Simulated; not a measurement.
# Zr6C6, PBE: a self-consistent calculation at fixed positions

Program: an electronic-structure code (development build), plane waves with its own PAW datasets. The cell is disordered. It was generated, and needn't be a real material.

## Input

Lengths are in Å, energies in eV and positions fractional. Keys for the starting density, mixing and convergence are left out.

```yaml
crystal:
  lattice:
    - [5.365041, -0.366536, -0.675317]
    - [-0.680964, 5.84603, -0.507363]
    - [1.139782, 0.268081, 5.144435]
  atoms:
    - { symbol: Zr, position: [0.994294, 0.142289, 0.784921] }
    - { symbol: Zr, position: [0.431501, 0.900916, 0.567003] }
    - { symbol: Zr, position: [0.773662, 0.285455, 0.36169] }
    - { symbol: Zr, position: [0.059054, 0.724558, 0.225231] }
    - { symbol: Zr, position: [0.867913, 0.651524, 0.738972] }
    - { symbol: Zr, position: [0.49817, 0.281317, 0.925479] }
    - { symbol: C, position: [0.514549, 0.534629, 0.52577] }
    - { symbol: C, position: [0.640682, 0.590477, 0.186735] }
    - { symbol: C, position: [0.101678, 0.113873, 0.190762] }
    - { symbol: C, position: [0.45227, 0.726447, 0.025149] }
    - { symbol: C, position: [0.645827, 0.979715, 0.089339] }
    - { symbol: C, position: [0.198096, 0.504197, 0.88919] }
kpoints:
  mp_grid: { grid: [4, 3, 4], shift: [0.0, 0.0, 0.5] }
magnetization:
  spin_polarized: false
scf:
  occupations: { method: fermi_dirac }
  lower_state_search: "off"
hamiltonian:
  pseudopotentials: { kind: paw }
  xc: pbe
basis:
  ecutwfc: 420
```

## Result

- Free energy: -26597.6106 eV per cell, -2216.4675 eV per atom (its zero depends on the PAW datasets)
- Energy extrapolated to zero smearing: -26597.4759 eV per cell
- Valence electrons: 96
- k-points at the start of the run: 24
- Spin: not polarised

Electrons near each atom are the smooth valence density's integral over a sphere (radii in Å: Zr 1.40, C 1.06). The spheres may overlap, only waves up to 11 Å⁻¹ are summed, and the values aren't ionic charges.

| Atom | Electrons |
|---|---|
| Zr 1 | 10.36 |
| Zr 2 | 10.20 |
| Zr 3 | 10.55 |
| Zr 4 | 10.46 |
| Zr 5 | 10.46 |
| Zr 6 | 10.46 |
| C 7 | 3.63 |
| C 8 | 3.82 |
| C 9 | 3.59 |
| C 10 | 3.81 |
| C 11 | 3.68 |
| C 12 | 3.70 |

Long-wave Fourier components of the smooth valence density, as its integral over the cell times exp(-iG·r), in electrons:

| h k l | d, Å | Re | Im |
|---|---|---|---|
| 0 1 0 | 5.815 | -1.51 | 0.73 |
| 1 0 0 | 5.323 | 1.11 | 8.46 |
| 0 0 1 | 5.250 | 4.50 | 4.25 |
| 1 -1 0 | 4.298 | -6.17 | -7.57 |
| 0 1 -1 | 3.985 | -5.39 | -5.20 |
| 1 0 1 | 3.898 | 2.54 | -4.55 |
| 0 1 1 | 3.814 | 0.79 | -3.15 |
| 1 1 0 | 3.637 | 5.65 | -3.34 |
| 1 0 -1 | 3.596 | -0.81 | -3.14 |
| 1 -1 1 | 3.497 | 6.31 | 7.49 |
| 1 -1 -1 | 3.178 | 11.3 | -7.40 |
| 1 1 1 | 3.029 | 0.81 | 2.84 |
| 1 1 -1 | 2.952 | -3.48 | 19.2 |
| 0 2 0 | 2.908 | -11.5 | -8.21 |

This state isn't known to be the ground state.
